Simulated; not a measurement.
# AsH2, a composed functional: a self-consistent calculation at fixed positions

Program: an electronic-structure code (development build), plane waves with its own PAW datasets. The system is an isolated atom, molecule or cluster in a periodic box.

## Input

Lengths are in Å, energies in eV and positions fractional. Keys for the starting density, mixing and convergence are left out.

```yaml
crystal:
  lattice:
    - [9.20815, 0.0, 0.0]
    - [0.0, 9.099987, 0.0]
    - [0.0, 0.0, 8.924333]
  atoms:
    - { symbol: As, position: [0.470717715, 0.531476578, 0.444651103], spin: 1.0 }
    - { symbol: H, position: [0.596689847, 0.572582666, 0.536467849] }
    - { symbol: H, position: [0.403310153, 0.427417334, 0.555348897] }
kpoints:
  mp_grid: { grid: [1, 1, 1], shift: [0.0, 0.0, 0.0] }
magnetization:
  spin_polarized: true
scf:
  occupations: { method: fermi_dirac }
hamiltonian:
  pseudopotentials: { kind: paw }
  xc: { exchange: r2scan, correlation: pbe }
basis:
  ecutwfc: 500
```

## Result

- Free energy: -4894.6678 eV per cell, -1631.5559 eV per atom (its zero depends on the PAW datasets)
- Energy extrapolated to zero smearing: -4894.6678 eV per cell
- Valence electrons: 17
- k-points at the start of the run: 1
- Spin: collinear
- Total spin moment of the cell: about 1.0 μB

Electrons near each atom are the smooth valence density's integral over a sphere (radii in Å: As 1.40, H 0.66). The spheres may overlap, only waves up to 11 Å⁻¹ are summed, and the values aren't ionic charges. The spin moments are the program's own, from other spheres that don't overlap.

| Atom | Electrons | Spin moment, μB |
|---|---|---|
| As 1 | 14.22 | 0.06 |
| H 2 | 0.74 | -0.01 |
| H 3 | 0.71 | -0.01 |

Long-wave Fourier components of the smooth valence density, as its integral over the cell times exp(-iG·r), in electrons:

| h k l | d, Å | Re | Im |
|---|---|---|---|
| 1 0 0 | 9.208 | -15.6 | -2.63 |
| 0 1 0 | 9.100 | -15.7 | 2.81 |
| 0 0 1 | 8.924 | -15.1 | -4.34 |
| 1 1 0 | 6.473 | 14.5 | -0.18 |
| 1 -1 0 | 6.473 | 14.3 | 5.06 |
| 1 0 1 | 6.408 | 13.1 | 6.46 |
| 1 0 -1 | 6.408 | 14.7 | -1.83 |
| 0 1 1 | 6.372 | 14.9 | 1.57 |
| 0 1 -1 | 6.372 | 13.0 | -6.59 |
| 1 1 1 | 5.240 | -13.1 | -4.01 |
| 1 1 -1 | 5.240 | -12.8 | 4.39 |
| 1 -1 1 | 5.240 | -11.2 | -8.11 |
| 1 -1 -1 | 5.240 | -14.5 | -0.91 |
| 2 0 0 | 4.604 | 12.2 | 4.49 |

This state isn't known to be the ground state.
